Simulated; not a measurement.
# Sc2Ga2Ni3Li, PBE: a self-consistent calculation at fixed positions

Program: an electronic-structure code (development build), plane waves with its own PAW datasets. The cell is a crystal's, with a point defect. It was generated, and needn't be a real material.

## Input

Lengths are in Å, energies in eV and positions fractional. Keys for the starting density, mixing and convergence are left out.

```yaml
crystal:
  lattice:
    - [-2.979022, 5.890438, 2.967528]
    - [2.969476, 0.00073, 2.956521]
    - [2.971682, 2.942287, -0.001476]
  atoms:
    - { symbol: Sc, position: [0.268253, 0.736945, 0.513533] }
    - { symbol: Sc, position: [0.74414, 0.237634, 0.51739] }
    - { symbol: Ga, position: [0.01377, 0.989826, 0.034761] }
    - { symbol: Ga, position: [0.506723, 0.52137, 0.992577] }
    - { symbol: Ni, position: [0.10982, 0.361702, 0.246077] }
    - { symbol: Li, position: [0.62534, 0.858921, 0.256137] }
    - { symbol: Ni, position: [0.375532, 0.116366, 0.749659] }
    - { symbol: Ni, position: [0.860497, 0.609802, 0.779568] }
kpoints:
  mp_grid: { grid: [3, 5, 5], shift: [0.0, 0.5, 0.0] }
magnetization:
  spin_polarized: false
scf:
  occupations: { method: fermi_dirac }
  lower_state_search: "off"
hamiltonian:
  pseudopotentials: { kind: paw }
  xc: pbe
basis:
  ecutwfc: 420
```

## Result

- Free energy: -29565.0367 eV per cell, -3695.6296 eV per atom (its zero depends on the PAW datasets)
- Energy extrapolated to zero smearing: -29564.9551 eV per cell
- Valence electrons: 105
- k-points at the start of the run: 38
- Spin: not polarised

Electrons near each atom are the smooth valence density's integral over a sphere (radii in Å: Sc 1.40, Ga 1.40, Ni 1.38, Li 1.40). The spheres may overlap, only waves up to 11 Å⁻¹ are summed, and the values aren't ionic charges.

| Atom | Electrons |
|---|---|
| Sc 1 | 9.94 |
| Sc 2 | 10.02 |
| Ga 3 | 12.47 |
| Ga 4 | 12.51 |
| Ni 5 | 17.85 |
| Li 6 | 3.40 |
| Ni 7 | 18.01 |
| Ni 8 | 17.90 |

Long-wave Fourier components of the smooth valence density, as its integral over the cell times exp(-iG·r), in electrons:

| h k l | d, Å | Re | Im |
|---|---|---|---|
| 1 0 0 | 6.843 | 8.50 | -8.29 |
| 0 1 1 | 3.578 | -11.3 | 8.73 |
| 0 1 0 | 3.566 | -8.55 | -8.10 |
| 1 0 1 | 3.554 | -6.05 | -12.4 |
| 2 0 0 | 3.422 | 5.61 | 11.0 |
| 0 0 1 | 3.417 | 8.14 | 11.9 |
| 1 1 1 | 3.414 | 2.79 | -15.5 |
| 1 -1 0 | 3.413 | 4.53 | -11.3 |
| 1 -1 -1 | 2.973 | -11.7 | -0.59 |
| 1 1 0 | 2.960 | -11.6 | -7.12 |
| 2 0 1 | 2.944 | -12.5 | -8.68 |
| 1 0 -1 | 2.723 | 10.5 | 13.4 |
| 2 -1 0 | 2.714 | 9.60 | 7.67 |
| 2 1 1 | 2.710 | 6.46 | 9.16 |

This state isn't known to be the ground state.
